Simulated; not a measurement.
# Al2Cl2Mg, PBE: a self-consistent calculation at fixed positions

Program: an electronic-structure code (development build), plane waves with its own PAW datasets. The cell is a known structure type with other elements put in, at an estimated volume. It was generated, and needn't be a real material.

## Input

Lengths are in Å, energies in eV and positions fractional. Keys for the starting density, mixing and convergence are left out.

```yaml
crystal:
  lattice:
    - [4.020781, 0.0, 0.0]
    - [-2.010391, 3.482102, 0.0]
    - [0.0, 0.0, 6.925936]
  atoms:
    - { symbol: Al, position: [0.33333, 0.66667, 0.3773] }
    - { symbol: Al, position: [0.66667, 0.33333, 0.6227] }
    - { symbol: Cl, position: [0.33333, 0.66667, 0.7346] }
    - { symbol: Cl, position: [0.66667, 0.33333, 0.2654] }
    - { symbol: Mg, position: [0.0, 0.0, 0.0] }
kpoints:
  mp_grid: { grid: [5, 5, 3], shift: [0.0, 0.0, 0.0] }
magnetization:
  spin_polarized: false
scf:
  occupations: { method: fermi_dirac, width: 0.0429 }
  lower_state_search: "off"
hamiltonian:
  pseudopotentials: { kind: paw }
  xc: pbe
basis:
  ecutwfc: 420
```

## Result

- Free energy: -5154.3753 eV per cell, -1030.8751 eV per atom (its zero depends on the PAW datasets)
- Energy extrapolated to zero smearing: -5154.3647 eV per cell
- Valence electrons: 30
- k-points at the start of the run: 12
- Spin: not polarised

Electrons near each atom are the smooth valence density's integral over a sphere (radii in Å: Al 1.40, Cl 1.28, Mg 1.40). The spheres may overlap, only waves up to 11 Å⁻¹ are summed, and the values aren't ionic charges.

| Atom | Electrons |
|---|---|
| Al 1 | 2.18 |
| Al 2 | 2.18 |
| Cl 3 | 6.36 |
| Cl 4 | 6.36 |
| Mg 5 | 8.74 |

Long-wave Fourier components of the smooth valence density, as its integral over the cell times exp(-iG·r), in electrons:

| h k l | d, Å | Re | Im |
|---|---|---|---|
| 0 0 1 | 6.926 | 4.72 | 0.00 |
| 1 0 0 | 3.482 | 2.56 | 0.00 |
| 1 -1 0 | 3.482 | 2.56 | 0.00 |
| 0 1 0 | 3.482 | 2.56 | 0.00 |
| 0 0 2 | 3.463 | -0.38 | 0.00 |
| 0 1 1 | 3.111 | 2.31 | 0.00 |
| 0 1 -1 | 3.111 | 13.4 | 0.00 |
| 1 0 1 | 3.111 | 13.4 | 0.00 |
| 1 0 -1 | 3.111 | 2.31 | 0.00 |
| 1 -1 1 | 3.111 | 2.31 | 0.00 |
| 1 -1 -1 | 3.111 | 13.4 | 0.00 |
| 0 1 2 | 2.455 | 9.45 | 0.00 |
| 0 1 -2 | 2.455 | 8.27 | 0.00 |
| 1 0 2 | 2.455 | 8.27 | 0.00 |

This state isn't known to be the ground state.
